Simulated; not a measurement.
# F, PBE: a self-consistent calculation at fixed positions

Program: an electronic-structure code (development build), plane waves with its own PAW datasets. The system is an isolated atom, molecule or cluster in a periodic box.

## Input

Lengths are in Å, energies in eV and positions fractional. Keys for the starting density, mixing and convergence are left out.

```yaml
crystal:
  lattice:
    - [8.261073, 0.0, 0.0]
    - [0.0, 6.538972, 0.0]
    - [0.0, 0.0, 5.45614]
  atoms:
    - { symbol: F, position: [0.78228, 0.913738, 0.366354] }
kpoints:
  mp_grid: { grid: [1, 1, 1], shift: [0.0, 0.0, 0.0] }
magnetization:
  spin_polarized: false
scf:
  occupations: { method: fermi_dirac }
  lower_state_search: "off"
hamiltonian:
  pseudopotentials: { kind: paw }
  xc: pbe
basis:
  ecutwfc: 420
```

## Result

- Free energy: -804.0240 eV per cell, -804.0240 eV per atom (its zero depends on the PAW datasets)
- Energy extrapolated to zero smearing: -803.8888 eV per cell
- Valence electrons: 7
- k-points at the start of the run: 1
- Spin: not polarised

Electrons near each atom are the smooth valence density's integral over a sphere (radii in Å: F 0.96). The spheres may overlap, only waves up to 11 Å⁻¹ are summed, and the values aren't ionic charges.

| Atom | Electrons |
|---|---|
| F 1 | 6.24 |

Long-wave Fourier components of the smooth valence density, as its integral over the cell times exp(-iG·r), in electrons:

| h k l | d, Å | Re | Im |
|---|---|---|---|
| 1 0 0 | 8.261 | 1.35 | 6.59 |
| 0 1 0 | 6.539 | 5.62 | 3.38 |
| 0 0 1 | 5.456 | -4.26 | -4.75 |
| 1 1 0 | 5.127 | -2.10 | 5.95 |
| 1 -1 0 | 5.127 | 4.28 | 4.64 |
| 1 0 1 | 4.553 | 3.65 | -4.94 |
| 1 0 -1 | 4.553 | -5.31 | -3.10 |
| 0 1 1 | 4.189 | -1.13 | -5.90 |
| 0 1 -1 | 4.189 | -5.74 | 1.76 |
| 2 0 0 | 4.130 | -5.49 | 2.36 |
| 1 1 1 | 3.736 | 5.34 | -2.21 |
| 1 1 -1 | 3.736 | -2.78 | -5.07 |
| 1 -1 1 | 3.736 | 0.55 | -5.76 |
| 1 -1 -1 | 3.736 | -5.79 | 0.08 |

This state isn't known to be the ground state.
